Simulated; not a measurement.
# CuNa2Te2, PBE: a self-consistent calculation at fixed positions

Program: an electronic-structure code (development build), plane waves with its own PAW datasets. The cell is a crystal's, with a point defect. It was generated, and needn't be a real material.

## Input

Lengths are in Å, energies in eV and positions fractional. Keys for the starting density, mixing and convergence are left out.

```yaml
crystal:
  lattice:
    - [4.426419, 0.017961, 0.019184]
    - [0.017961, 4.58109, 0.08491]
    - [0.031142, 0.137834, 6.990328]
  atoms:
    - { symbol: Cu, position: [0.245908, 0.771592, 0.50528] }
    - { symbol: Na, position: [0.250033, 0.276496, 0.164132] }
    - { symbol: Na, position: [0.817641, 0.754719, 0.817338] }
    - { symbol: Te, position: [0.257089, 0.246989, 0.701124] }
    - { symbol: Te, position: [0.777583, 0.763964, 0.262777] }
kpoints:
  mp_grid: { grid: [4, 4, 3], shift: [0.5, 0.5, 0.0] }
magnetization:
  spin_polarized: false
scf:
  occupations: { method: fermi_dirac }
  lower_state_search: "off"
hamiltonian:
  pseudopotentials: { kind: paw }
  xc: pbe
basis:
  ecutwfc: 420
```

## Result

- Free energy: -23560.4045 eV per cell, -4712.0809 eV per atom (its zero depends on the PAW datasets)
- Energy extrapolated to zero smearing: -23560.3391 eV per cell
- Valence electrons: 69
- k-points at the start of the run: 24
- Spin: not polarised

Electrons near each atom are the smooth valence density's integral over a sphere (radii in Å: Cu 1.40, Na 1.40, Te 1.40). The spheres may overlap, only waves up to 11 Å⁻¹ are summed, and the values aren't ionic charges.

| Atom | Electrons |
|---|---|
| Cu 1 | 18.34 |
| Na 2 | 8.22 |
| Na 3 | 8.24 |
| Te 4 | 14.10 |
| Te 5 | 14.08 |

Long-wave Fourier components of the smooth valence density, as its integral over the cell times exp(-iG·r), in electrons:

| h k l | d, Å | Re | Im |
|---|---|---|---|
| 0 0 1 | 6.986 | -15.8 | 0.39 |
| 0 1 0 | 4.578 | 2.58 | 16.6 |
| 1 0 0 | 4.426 | 5.15 | -17.3 |
| 0 1 1 | 3.898 | 6.09 | -13.5 |
| 0 1 -1 | 3.764 | -11.4 | -14.4 |
| 1 0 1 | 3.753 | 10.8 | 17.6 |
| 1 0 -1 | 3.725 | -9.08 | 16.9 |
| 0 0 2 | 3.493 | -11.7 | -6.39 |
| 1 1 0 | 3.195 | -17.4 | 5.29 |
| 1 -1 0 | 3.170 | 17.8 | -5.37 |
| 1 1 1 | 2.942 | -16.2 | 3.81 |
| 1 -1 -1 | 2.909 | 13.4 | 2.95 |
| 1 1 -1 | 2.870 | -16.9 | 2.29 |
| 1 -1 1 | 2.865 | 19.5 | 1.19 |

This state isn't known to be the ground state.
